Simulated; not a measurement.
# COF2, PBE: a self-consistent calculation at fixed positions

Program: an electronic-structure code (development build), plane waves with its own PAW datasets. The system is an isolated atom, molecule or cluster in a periodic box.

## Input

Lengths are in Å, energies in eV and positions fractional. Keys for the starting density, mixing and convergence are left out.

```yaml
crystal:
  lattice:
    - [11.232862, 0.0, 0.0]
    - [0.0, 11.335743, 0.0]
    - [0.0, 0.0, 11.218701]
  atoms:
    - { symbol: C, position: [0.520329947, 0.491989086, 0.483199433], spin: 0.25 }
    - { symbol: O, position: [0.560579753, 0.563582114, 0.416680987], spin: 0.25 }
    - { symbol: F, position: [0.415719236, 0.436417886, 0.472488776], spin: 0.25 }
    - { symbol: F, position: [0.584280764, 0.468861801, 0.583319013], spin: 0.25 }
kpoints:
  mp_grid: { grid: [1, 1, 1], shift: [0.0, 0.0, 0.0] }
magnetization:
  spin_polarized: true
scf:
  occupations: { method: fermi_dirac, width: 0.047 }
hamiltonian:
  pseudopotentials: { kind: paw }
  xc: pbe
basis:
  ecutwfc: 420
total_charge: 1
```

## Result

- Free energy: -2422.0944 eV per cell, -605.5236 eV per atom (its zero depends on the PAW datasets)
- Energy extrapolated to zero smearing: -2422.0944 eV per cell
- Valence electrons: 23
- k-points at the start of the run: 1
- Spin: collinear
- Total spin moment of the cell: about 1.0 μB

Electrons near each atom are the smooth valence density's integral over a sphere (radii in Å: C 1.06, O 0.95, F 0.96). The spheres may overlap, only waves up to 11 Å⁻¹ are summed, and the values aren't ionic charges. The spin moments are the program's own, from other spheres that don't overlap.

| Atom | Electrons | Spin moment, μB |
|---|---|---|
| C 1 | 5.76 | -0.02 |
| O 2 | 5.71 | 0.40 |
| F 3 | 6.71 | 0.07 |
| F 4 | 6.68 | 0.13 |

Long-wave Fourier components of the smooth valence density, as its integral over the cell times exp(-iG·r), in electrons:

| h k l | d, Å | Re | Im |
|---|---|---|---|
| 0 1 0 | 11.336 | -21.4 | -1.89 |
| 1 0 0 | 11.233 | -20.2 | 2.53 |
| 0 0 1 | 11.219 | -20.7 | -0.97 |
| 1 1 0 | 7.979 | 17.3 | -1.01 |
| 1 -1 0 | 7.979 | 20.2 | -3.98 |
| 0 1 1 | 7.974 | 20.5 | 2.62 |
| 0 1 -1 | 7.974 | 17.9 | 1.25 |
| 1 0 1 | 7.938 | 17.0 | -0.76 |
| 1 0 -1 | 7.938 | 19.3 | -2.82 |
| 1 1 1 | 6.502 | -15.5 | 0.41 |
| 1 1 -1 | 6.502 | -15.5 | 0.10 |
| 1 -1 1 | 6.502 | -15.9 | 1.65 |
| 1 -1 -1 | 6.502 | -20.5 | 5.04 |
| 0 2 0 | 5.668 | 16.9 | 3.48 |

This state isn't known to be the ground state.
